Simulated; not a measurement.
# S4Li2Nb2, PBE with spin-orbit coupling: a self-consistent calculation at fixed positions

Program: an electronic-structure code (development build), plane waves with its own PAW datasets. The cell is strained, with displaced atoms. It was generated, and needn't be a real material.

## Input

Lengths are in Å, energies in eV and positions fractional. Keys for the starting density, mixing and convergence are left out.

```yaml
crystal:
  lattice:
    - [1.697457, 2.852815, 0.038453]
    - [-1.636804, 2.817797, -0.019262]
    - [0.223512, 0.04291, 13.245118]
  atoms:
    - { symbol: S, position: [0.313236, 0.356743, 0.124684] }
    - { symbol: S, position: [0.663432, 0.666737, 0.628328] }
    - { symbol: S, position: [0.325238, 0.344325, 0.370686] }
    - { symbol: S, position: [0.637392, 0.683748, 0.871481] }
    - { symbol: Li, position: [0.985621, 0.015618, 0.000533] }
    - { symbol: Li, position: [0.010956, 0.989727, 0.500644] }
    - { symbol: Nb, position: [0.988414, 0.96821, 0.25214], spin: 1, spin_axis: [0.01687, 0.00324, 0.99985] }
    - { symbol: Nb, position: [0.006916, 0.994571, 0.759941], spin: 1, spin_axis: [0.01687, 0.00324, 0.99985] }
kpoints:
  mp_grid: { grid: [6, 6, 2], shift: [0.0, 0.5, 0.5] }
magnetization:
  noncollinear: true
  spin_orbit: true
scf:
  occupations: { method: cold, width: 0.2431 }
hamiltonian:
  pseudopotentials: { kind: paw_fr }
  xc: pbe
basis:
  ecutwfc: 420
```

## Result

- Free energy: -13134.3183 eV per cell, -1641.7898 eV per atom (its zero depends on the PAW datasets)
- Energy extrapolated to zero smearing: -13134.3183 eV per cell
- Valence electrons: 56
- k-points at the start of the run: 72
- Spin: spinor wavefunctions, with every site's spin moment under 0.01 μB

Electrons near each atom are the smooth valence density's integral over a sphere (radii in Å: S 1.32, Li 1.40, Nb 1.40). The spheres may overlap, only waves up to 11 Å⁻¹ are summed, and the values aren't ionic charges.

| Atom | Electrons |
|---|---|
| S 1 | 5.51 |
| S 2 | 5.45 |
| S 3 | 5.58 |
| S 4 | 5.67 |
| Li 5 | 2.88 |
| Li 6 | 2.83 |
| Nb 7 | 11.49 |
| Nb 8 | 11.52 |

Long-wave Fourier components of the smooth valence density, as the integral over the cell of the density times exp(-iG·r), in electrons:

| h k l | d, Å | Re | Im |
|---|---|---|---|
| 0 0 1 | 13.239 | 0.73 | 0.05 |
| 0 0 2 | 6.620 | -17.7 | 1.62 |
| 0 0 3 | 4.413 | -1.12 | 0.00 |
| 0 0 4 | 3.310 | 6.30 | -2.73 |
| 1 0 0 | 2.900 | 11.6 | -0.26 |
| 1 0 1 | 2.852 | -5.00 | -0.56 |
| 0 1 0 | 2.847 | 11.1 | 1.82 |
| 1 1 0 | 2.835 | 11.5 | 1.55 |
| 1 0 -1 | 2.813 | 5.19 | 0.60 |
| 0 1 -1 | 2.798 | 4.94 | -0.76 |
| 1 1 1 | 2.775 | 7.84 | 0.23 |
| 1 1 -1 | 2.768 | -7.06 | -0.33 |
| 0 1 1 | 2.768 | -4.15 | 0.42 |
| 1 0 2 | 2.688 | -7.98 | 0.27 |

This state isn't known to be the ground state.
